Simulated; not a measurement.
# LuN, PBE: a self-consistent calculation at fixed positions

Program: an electronic-structure code (development build), plane waves with its own PAW datasets. The cell matches entry 9008670 of the Crystallography Open Database, at 1.031 times its volume per atom.

## Input

Lengths are in Å, energies in eV and positions fractional. Keys for the starting density, mixing and convergence are left out.

```yaml
crystal:
  lattice:
    - [0.0, 2.407711, 2.407711]
    - [2.407711, 0.0, 2.407711]
    - [2.407711, 2.407711, 0.0]
  atoms:
    - { symbol: Lu, position: [0.0, 0.0, 0.0] }
    - { symbol: "N", position: [0.5, 0.5, 0.5] }
kpoints:
  mp_grid: { grid: [6, 6, 6], shift: [0.0, 0.0, 0.0] }
magnetization:
  spin_polarized: false
scf:
  occupations: { method: fermi_dirac }
  lower_state_search: "off"
hamiltonian:
  pseudopotentials: { kind: paw }
  xc: pbe
basis:
  ecutwfc: 420
```

## Result

- Free energy: -15119.9271 eV per cell, -7559.9636 eV per atom (its zero depends on the PAW datasets)
- Energy extrapolated to zero smearing: -15119.9249 eV per cell
- Valence electrons: 30
- k-points at the start of the run: 16
- Spin: not polarised

Electrons near each atom are the smooth valence density's integral over a sphere (radii in Å: Lu 1.40, N 1.02). The spheres may overlap, only waves up to 11 Å⁻¹ are summed, and the values aren't ionic charges.

| Atom | Electrons |
|---|---|
| Lu 1 | 23.04 |
| N 2 | 4.85 |

Long-wave Fourier components of the smooth valence density, as its integral over the cell times exp(-iG·r), in electrons:

| h k l | d, Å | Re | Im |
|---|---|---|---|
| 0 0 1 | 2.780 | 13.2 | 0.00 |
| 0 1 0 | 2.780 | 13.2 | 0.00 |
| 1 0 0 | 2.780 | 13.2 | 0.00 |
| 1 1 1 | 2.780 | 13.2 | 0.00 |
| 0 1 1 | 2.408 | 17.6 | 0.00 |
| 1 0 1 | 2.408 | 17.6 | 0.00 |
| 1 1 0 | 2.408 | 17.6 | 0.00 |
| 0 1 -1 | 1.702 | 11.8 | 0.00 |
| 1 0 -1 | 1.702 | 11.8 | 0.00 |
| 1 1 2 | 1.702 | 11.8 | 0.00 |
| 1 2 1 | 1.702 | 11.8 | 0.00 |
| 1 -1 0 | 1.702 | 11.8 | 0.00 |
| 2 1 1 | 1.702 | 11.8 | 0.00 |
| 0 1 2 | 1.452 | 7.22 | 0.00 |

This state isn't known to be the ground state.
